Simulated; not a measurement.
# Mn4C4O12, PBE +U: a self-consistent calculation at fixed positions

Program: an electronic-structure code (development build), plane waves with its own PAW datasets. The cell matches entry 9000097 of the Crystallography Open Database, at 1.011 times its volume per atom.

## Input

Lengths are in Å, energies in eV and positions fractional. Keys for the starting density, mixing and convergence are left out.

```yaml
crystal:
  lattice:
    - [0.0, 2.76788915, 10.47987547]
    - [4.79412459, 0.0, 0.0]
    - [0.0, -2.76788915, 5.23993774]
  atoms:
    - { symbol: Mn, position: [0.0, 0.0, 0.0] }
    - { symbol: Mn, position: [0.5, 0.5, 0.0] }
    - { symbol: Mn, position: [0.0, 0.5, 0.5] }
    - { symbol: Mn, position: [0.5, 0.0, 0.5] }
    - { symbol: C, position: [0.25, 0.0, 0.25] }
    - { symbol: C, position: [0.75, 0.5, 0.25] }
    - { symbol: C, position: [0.25, 0.5, 0.75] }
    - { symbol: C, position: [0.75, 0.0, 0.75] }
    - { symbol: O, position: [0.25, 0.2692, 0.25] }
    - { symbol: O, position: [0.75, 0.7692, 0.25] }
    - { symbol: O, position: [0.3846, 0.8654, 0.9808] }
    - { symbol: O, position: [0.8846, 0.3654, 0.9808] }
    - { symbol: O, position: [0.1154, 0.8654, 0.5192] }
    - { symbol: O, position: [0.6154, 0.3654, 0.5192] }
    - { symbol: O, position: [0.25, 0.2308, 0.75] }
    - { symbol: O, position: [0.75, 0.7308, 0.75] }
    - { symbol: O, position: [0.1154, 0.6346, 0.0192] }
    - { symbol: O, position: [0.6154, 0.1346, 0.0192] }
    - { symbol: O, position: [0.3846, 0.6346, 0.4808] }
    - { symbol: O, position: [0.8846, 0.1346, 0.4808] }
kpoints:
  mp_grid: { grid: [3, 4, 5], shift: [0.0, 0.5, 0.5] }
magnetization:
  spin_polarized: true
scf:
  occupations: { method: fermi_dirac }
hamiltonian:
  pseudopotentials: { kind: paw }
  xc: pbe
  hubbard:
    projectors: all-electron-ortho-atomic
    sites: [{ species: Mn, l: d, u_eff: 4.77 }]
basis:
  ecutwfc: 420
```

## Result

- Free energy: -23404.6724 eV per cell, -1170.2336 eV per atom (its zero depends on the PAW datasets)
- Energy extrapolated to zero smearing: -23404.6724 eV per cell
- Valence electrons: 148
- k-points at the start of the run: 30 (the crystal's symmetry wasn't imposed)
- Spin: collinear
- Total spin moment of the cell: about 0.0 μB

Electrons near each atom are the smooth valence density's integral over a sphere (radii in Å: Mn 1.40, C 1.06, O 0.95). The spheres may overlap, only waves up to 11 Å⁻¹ are summed, and the values aren't ionic charges. The spin moments are the program's own, from other spheres that don't overlap.

| Atom | Electrons | Spin moment, μB |
|---|---|---|
| Mn 1 | 13.97 | -4.30 |
| Mn 2 | 13.97 | -4.30 |
| Mn 3 | 13.97 | 4.30 |
| Mn 4 | 13.97 | 4.30 |
| C 5 | 5.91 | 0.00 |
| C 6 | 5.91 | 0.00 |
| C 7 | 5.91 | 0.00 |
| C 8 | 5.91 | 0.00 |
| O 9 | 5.98 | 0.00 |
| O 10 | 5.98 | 0.00 |
| O 11 | 5.98 | 0.00 |
| O 12 | 5.98 | 0.00 |
| O 13 | 5.98 | 0.00 |
| O 14 | 5.98 | 0.00 |
| O 15 | 5.98 | 0.00 |
| O 16 | 5.98 | 0.00 |
| O 17 | 5.98 | 0.00 |
| O 18 | 5.98 | 0.00 |
| O 19 | 5.98 | 0.00 |
| O 20 | 5.98 | 0.00 |

Long-wave Fourier components of the smooth valence density, as its integral over the cell times exp(-iG·r), in electrons:

| h k l | d, Å | Re | Im |
|---|---|---|---|
| 2 0 0 | 3.671 | 20.8 | 0.00 |
| 1 1 1 | 3.671 | 20.8 | 0.00 |
| 1 -1 1 | 3.671 | 20.8 | 0.00 |
| 2 0 2 | 2.854 | 60.6 | 0.00 |
| 3 1 1 | 2.854 | 60.6 | 0.00 |
| 3 -1 1 | 2.854 | 60.6 | 0.00 |
| 4 0 2 | 2.620 | -17.9 | 0.00 |
| 1 1 -1 | 2.397 | 23.3 | 0.00 |
| 1 -1 -1 | 2.397 | 23.3 | 0.00 |
| 0 2 0 | 2.397 | 23.3 | 0.00 |
| 1 1 2 | 2.180 | 30.2 | 0.00 |
| 1 -1 2 | 2.180 | -30.2 | 0.00 |
| 3 1 0 | 2.180 | 30.2 | 0.00 |
| 3 -1 0 | 2.180 | -30.2 | 0.00 |

This state isn't known to be the ground state.
